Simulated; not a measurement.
# Cs2Sm2Pd2Se6, r2SCAN: a self-consistent calculation at fixed positions

Program: an electronic-structure code (development build), plane waves with its own PAW datasets. The cell is a known structure type with other elements put in, then strained and with its atoms displaced. It was generated, and needn't be a real material.

## Input

Lengths are in Å, energies in eV and positions fractional. Keys for the starting density, mixing and convergence are left out.

```yaml
crystal:
  lattice:
    - [4.308709, 0.011601, 0.008097]
    - [2.132919, -7.856915, 0.075297]
    - [-0.021181, 0.100866, -11.363029]
  atoms:
    - { symbol: Cs, position: [0.258819, 0.484653, 0.240115] }
    - { symbol: Cs, position: [0.743693, 0.501484, 0.743778] }
    - { symbol: Sm, position: [0.517798, 0.99483, 0.504469] }
    - { symbol: Sm, position: [0.511613, 0.988987, 0.000241] }
    - { symbol: Pd, position: [0.917545, 0.080592, 0.262864] }
    - { symbol: Pd, position: [0.021838, 0.925227, 0.745031] }
    - { symbol: Se, position: [0.560625, 0.864078, 0.25365] }
    - { symbol: Se, position: [0.415216, 0.13199, 0.739475] }
    - { symbol: Se, position: [0.887533, 0.248769, 0.454887] }
    - { symbol: Se, position: [0.125342, 0.750449, 0.960452] }
    - { symbol: Se, position: [0.116412, 0.757207, 0.544528] }
    - { symbol: Se, position: [0.905969, 0.246746, 0.044822] }
kpoints:
  mp_grid: { grid: [4, 3, 2], shift: [0.5, 0.5, 0.5] }
magnetization:
  spin_polarized: false
scf:
  occupations: { method: fermi_dirac }
  lower_state_search: standard
hamiltonian:
  pseudopotentials: { kind: paw }
  xc: r2scan
basis:
  ecutwfc: 500
```

## Result

- Free energy: -74732.8699 eV per cell, -6227.7392 eV per atom (its zero depends on the PAW datasets)
- Energy extrapolated to zero smearing: -74732.5691 eV per cell
- Valence electrons: 182
- k-points at the start of the run: 12
- Spin: not polarised

Electrons near each atom are the smooth valence density's integral over a sphere (radii in Å: Cs 1.40, Sm 1.40, Pd 1.40, Se 1.40). The spheres may overlap, only waves up to 11 Å⁻¹ are summed, and the values aren't ionic charges.

| Atom | Electrons |
|---|---|
| Cs 1 | 6.70 |
| Cs 2 | 6.71 |
| Sm 3 | 13.59 |
| Sm 4 | 13.55 |
| Pd 5 | 17.07 |
| Pd 6 | 17.06 |
| Se 7 | 14.93 |
| Se 8 | 14.97 |
| Se 9 | 14.99 |
| Se 10 | 14.99 |
| Se 11 | 15.02 |
| Se 12 | 14.95 |

Long-wave Fourier components of the smooth valence density, as its integral over the cell times exp(-iG·r), in electrons:

| h k l | d, Å | Re | Im |
|---|---|---|---|
| 0 0 1 | 11.362 | -2.99 | -0.13 |
| 0 1 0 | 7.862 | 64.4 | 0.49 |
| 0 1 -1 | 6.520 | 6.91 | 0.47 |
| 0 1 1 | 6.411 | -13.1 | 2.41 |
| 0 0 2 | 5.681 | 2.45 | -2.45 |
| 0 1 -2 | 4.644 | -9.16 | 1.82 |
| 0 1 2 | 4.566 | -8.28 | 2.68 |
| 1 0 0 | 4.161 | 20.1 | 3.16 |
| 1 1 0 | 4.150 | 15.8 | 1.59 |
| 0 2 0 | 3.931 | -7.75 | 2.83 |
| 1 0 1 | 3.909 | 19.5 | -1.18 |
| 1 1 -1 | 3.908 | 13.6 | -0.31 |
| 1 0 -1 | 3.906 | -19.4 | -4.30 |
| 1 1 1 | 3.887 | -16.2 | -2.60 |

This state isn't known to be the ground state.
